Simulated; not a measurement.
# Au2Nd2, PBE: a self-consistent calculation at fixed positions

Program: an electronic-structure code (development build), plane waves with its own PAW datasets. The cell is a known structure type with other elements put in, at an estimated volume. It was generated, and needn't be a real material.

## Input

Lengths are in Å, energies in eV and positions fractional. Keys for the starting density, mixing and convergence are left out.

```yaml
crystal:
  lattice:
    - [3.62235658, 0.0, 0.0]
    - [0.0, 7.24471315, 0.0]
    - [0.0, 0.0, 3.62235658]
  atoms:
    - { symbol: Au, position: [0.5, 0.25, 0.5] }
    - { symbol: Au, position: [0.5, 0.75, 0.5] }
    - { symbol: Nd, position: [0.0, 0.0, 0.0] }
    - { symbol: Nd, position: [0.0, 0.5, 0.0] }
kpoints:
  mp_grid: { grid: [5, 3, 5], shift: [0.0, 0.5, 0.0] }
magnetization:
  spin_polarized: true
scf:
  occupations: { method: fermi_dirac }
hamiltonian:
  pseudopotentials: { kind: paw }
  xc: pbe
basis:
  ecutwfc: 420
```

## Result

- Free energy: -40963.6973 eV per cell, -10240.9243 eV per atom (its zero depends on the PAW datasets)
- Energy extrapolated to zero smearing: -40963.5440 eV per cell
- Valence electrons: 66
- k-points at the start of the run: 38 (the crystal's symmetry wasn't imposed)
- Spin: collinear
- Total spin moment of the cell: about 7.2 μB

Electrons near each atom are the smooth valence density's integral over a sphere (radii in Å: Au 1.40, Nd 1.40). The spheres may overlap, only waves up to 11 Å⁻¹ are summed, and the values aren't ionic charges. The spin moments are the program's own, from other spheres that don't overlap.

| Atom | Electrons | Spin moment, μB |
|---|---|---|
| Au 1 | 17.91 | 0.02 |
| Au 2 | 17.91 | 0.02 |
| Nd 3 | 11.62 | 3.39 |
| Nd 4 | 11.62 | 3.39 |

Long-wave Fourier components of the smooth valence density, as its integral over the cell times exp(-iG·r), in electrons:

| h k l | d, Å | Re | Im |
|---|---|---|---|
| 0 0 1 | 3.622 | -10.9 | 0.00 |
| 1 0 0 | 3.622 | -10.9 | 0.00 |
| 0 2 0 | 3.622 | -11.0 | 0.00 |
| 1 0 1 | 2.561 | 30.4 | 0.00 |
| 1 0 -1 | 2.561 | 30.4 | 0.00 |
| 0 2 1 | 2.561 | 30.5 | 0.00 |
| 0 2 -1 | 2.561 | 30.5 | 0.00 |
| 1 2 0 | 2.561 | 30.5 | 0.00 |
| 1 -2 0 | 2.561 | 30.5 | 0.00 |
| 1 2 1 | 2.091 | -7.66 | 0.00 |
| 1 2 -1 | 2.091 | -7.66 | 0.00 |
| 1 -2 1 | 2.091 | -7.66 | 0.00 |
| 1 -2 -1 | 2.091 | -7.66 | 0.00 |
| 0 0 2 | 1.811 | 16.5 | 0.00 |

This state isn't known to be the ground state. An open f shell has many self-consistent states, and a run often ends in a higher one.
